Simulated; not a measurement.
# Cu2Si2Sr, a composed functional: a self-consistent calculation at fixed positions

Program: an electronic-structure code (development build), plane waves with its own PAW datasets. The cell matches entry 7222656 of the Crystallography Open Database, at 0.994 times its volume per atom.

## Input

Lengths are in Å, energies in eV and positions fractional. Keys for the starting density, mixing and convergence are left out.

```yaml
crystal:
  lattice:
    - [-2.0960651, 2.0960651, 4.99063118]
    - [2.0960651, -2.0960651, 4.99063118]
    - [2.0960651, 2.0960651, -4.99063118]
  atoms:
    - { symbol: Cu, position: [0.75, 0.25, 0.5] }
    - { symbol: Cu, position: [0.25, 0.75, 0.5] }
    - { symbol: Si, position: [0.379, 0.379, 0.0] }
    - { symbol: Si, position: [0.621, 0.621, 0.0] }
    - { symbol: Sr, position: [0.0, 0.0, 0.0] }
kpoints:
  mp_grid: { grid: [5, 5, 6], shift: [0.0, 0.0, 0.5] }
magnetization:
  spin_polarized: true
scf:
  occupations: { method: cold, width: 0.1278 }
hamiltonian:
  pseudopotentials: { kind: paw }
  xc:
    exchange: { pbe: { weight: 1.0, kappa: 0.461, mu: 0.1513 } }
    correlation: pbe
basis:
  ecutwfc: 420
```

## Result

- Free energy: -17929.0344 eV per cell, -3585.8069 eV per atom (its zero depends on the PAW datasets)
- Energy extrapolated to zero smearing: -17929.0349 eV per cell
- Valence electrons: 56
- k-points at the start of the run: 45
- Spin: collinear, with every site's spin moment under 0.01 μB

Electrons near each atom are the smooth valence density's integral over a sphere (radii in Å: Cu 1.40, Si 1.40, Sr 1.40). The spheres may overlap, only waves up to 11 Å⁻¹ are summed, and the values aren't ionic charges.

| Atom | Electrons |
|---|---|
| Cu 1 | 18.68 |
| Cu 2 | 18.68 |
| Si 3 | 3.50 |
| Si 4 | 3.50 |
| Sr 5 | 8.15 |

Long-wave Fourier components of the smooth valence density, as its integral over the cell times exp(-iG·r), in electrons:

| h k l | d, Å | Re | Im |
|---|---|---|---|
| 1 1 -1 | 4.991 | -26.7 | 0.00 |
| 0 1 0 | 3.865 | 3.31 | 0.00 |
| 0 1 -1 | 3.865 | 3.31 | 0.00 |
| 1 0 0 | 3.865 | 3.31 | 0.00 |
| 1 0 -1 | 3.865 | 3.31 | 0.00 |
| 0 0 1 | 2.964 | -22.4 | 0.00 |
| 1 -1 0 | 2.964 | -22.4 | 0.00 |
| 1 2 -2 | 2.606 | 4.63 | 0.00 |
| 1 2 -1 | 2.606 | 4.63 | 0.00 |
| 2 1 -2 | 2.606 | 4.63 | 0.00 |
| 2 1 -1 | 2.606 | 4.63 | 0.00 |
| 0 2 -1 | 2.549 | 30.5 | 0.00 |
| 1 1 0 | 2.549 | 30.5 | 0.00 |
| 1 1 -2 | 2.549 | 30.5 | 0.00 |

This state isn't known to be the ground state.
